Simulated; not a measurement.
# PtSn2, LDA with spin-orbit coupling: a self-consistent calculation at fixed positions

Program: an electronic-structure code (development build), plane waves with its own PAW datasets. The cell is a crystal's, with a point defect. It was generated, and needn't be a real material.

## Input

Lengths are in Å, energies in eV and positions fractional. Keys for the starting density, mixing and convergence are left out.

```yaml
crystal:
  lattice:
    - [0.012038, 3.158238, 3.1267]
    - [3.129542, 0.033013, 3.105725]
    - [3.137334, 3.145055, 0.025221]
  atoms:
    - { symbol: Pt, position: [0.283209, 0.238315, 0.270079] }
    - { symbol: Sn, position: [0.741986, 0.68113, 0.82258] }
    - { symbol: Sn, position: [0.009744, 0.982834, 0.055823] }
kpoints:
  mp_grid: { grid: [5, 5, 5], shift: [0.5, 0.5, 0.0] }
magnetization:
  noncollinear: true
  spin_orbit: true
scf:
  occupations: { method: fermi_dirac }
hamiltonian:
  pseudopotentials: { kind: paw_fr }
  xc: lda
basis:
  ecutwfc: 420
```

## Result

- Free energy: -24040.2712 eV per cell, -8013.4237 eV per atom (its zero depends on the PAW datasets)
- Energy extrapolated to zero smearing: -24040.2498 eV per cell
- Valence electrons: 46
- k-points at the start of the run: 63
- Spin: spinor wavefunctions, with every site's spin moment under 0.01 μB

Electrons near each atom are the smooth valence density's integral over a sphere (radii in Å: Pt 1.40, Sn 1.40). The spheres may overlap, only waves up to 11 Å⁻¹ are summed, and the values aren't ionic charges.

| Atom | Electrons |
|---|---|
| Pt 1 | 17.12 |
| Sn 2 | 12.53 |
| Sn 3 | 12.73 |

Long-wave Fourier components of the smooth valence density, as its integral over the cell times exp(-iG·r), in electrons:

| h k l | d, Å | Re | Im |
|---|---|---|---|
| 1 1 1 | 3.632 | 12.5 | 0.00 |
| 1 0 0 | 3.613 | 6.27 | -3.56 |
| 0 0 1 | 3.593 | 11.3 | -7.28 |
| 0 1 0 | 3.581 | 6.28 | -3.06 |
| 1 0 1 | 3.135 | -10.7 | 3.66 |
| 0 1 1 | 3.127 | -11.5 | -1.25 |
| 1 1 0 | 3.103 | -10.1 | -1.95 |
| 2 1 1 | 2.222 | 18.2 | -5.12 |
| 1 1 2 | 2.221 | 17.2 | -8.98 |
| 1 -1 0 | 2.207 | 18.4 | -5.26 |
| 1 2 1 | 2.204 | 18.4 | 0.04 |
| 1 0 -1 | 2.201 | 18.2 | 3.90 |
| 0 1 -1 | 2.189 | 16.2 | 8.55 |
| 2 1 2 | 1.899 | 2.16 | -3.40 |

This state isn't known to be the ground state.
